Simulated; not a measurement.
# FeAl3, PBE: a self-consistent calculation at fixed positions

Program: an electronic-structure code (development build), plane waves with its own PAW datasets. The cell is a known structure type with other elements put in, then strained and with its atoms displaced. It was generated, and needn't be a real material.

## Input

Lengths are in Å, energies in eV and positions fractional. Keys for the starting density, mixing and convergence are left out.

```yaml
crystal:
  lattice:
    - [0.04414, 3.608454, -0.043115]
    - [3.804703, 0.04414, -0.025744]
    - [1.95304, 1.874226, -4.124214]
  atoms:
    - { symbol: Fe, position: [0.448782, 0.481089, 0.989156] }
    - { symbol: Al, position: [0.036205, 0.052935, 0.912118] }
    - { symbol: Al, position: [0.715567, 0.251314, 0.489636] }
    - { symbol: Al, position: [0.261717, 0.745663, 0.525008] }
kpoints:
  mp_grid: { grid: [6, 5, 5], shift: [0.5, 0.5, 0.0] }
magnetization:
  spin_polarized: false
scf:
  occupations: { method: fermi_dirac }
  lower_state_search: "off"
hamiltonian:
  pseudopotentials: { kind: paw }
  xc: pbe
basis:
  ecutwfc: 420
```

## Result

- Free energy: -6092.5257 eV per cell, -1523.1314 eV per atom (its zero depends on the PAW datasets)
- Energy extrapolated to zero smearing: -6092.4783 eV per cell
- Valence electrons: 25
- k-points at the start of the run: 75
- Spin: not polarised

Electrons near each atom are the smooth valence density's integral over a sphere (radii in Å: Fe 1.40, Al 1.40). The spheres may overlap, only waves up to 11 Å⁻¹ are summed, and the values aren't ionic charges.

| Atom | Electrons |
|---|---|
| Fe 1 | 15.80 |
| Al 2 | 2.51 |
| Al 3 | 2.47 |
| Al 4 | 2.51 |

Long-wave Fourier components of the smooth valence density, as its integral over the cell times exp(-iG·r), in electrons:

| h k l | d, Å | Re | Im |
|---|---|---|---|
| 0 0 1 | 4.089 | 11.8 | 1.77 |
| 0 1 1 | 3.466 | -11.5 | -2.12 |
| 0 1 0 | 3.431 | -11.5 | -1.79 |
| 1 0 1 | 3.329 | -10.1 | -4.41 |
| 1 0 0 | 3.272 | -11.0 | -4.08 |
| 1 1 1 | 2.649 | 8.98 | 5.16 |
| 1 -1 0 | 2.587 | 9.98 | 2.10 |
| 1 1 2 | 2.250 | 7.70 | 5.09 |
| 0 1 2 | 2.230 | -8.97 | -2.39 |
| 0 1 -1 | 2.202 | -9.18 | -0.42 |
| 1 0 2 | 2.200 | -8.21 | -4.05 |
| 1 1 0 | 2.197 | 8.05 | 3.88 |
| 1 -1 1 | 2.194 | 8.58 | 2.42 |
| 1 -1 -1 | 2.179 | 8.73 | 1.21 |

This state isn't known to be the ground state.
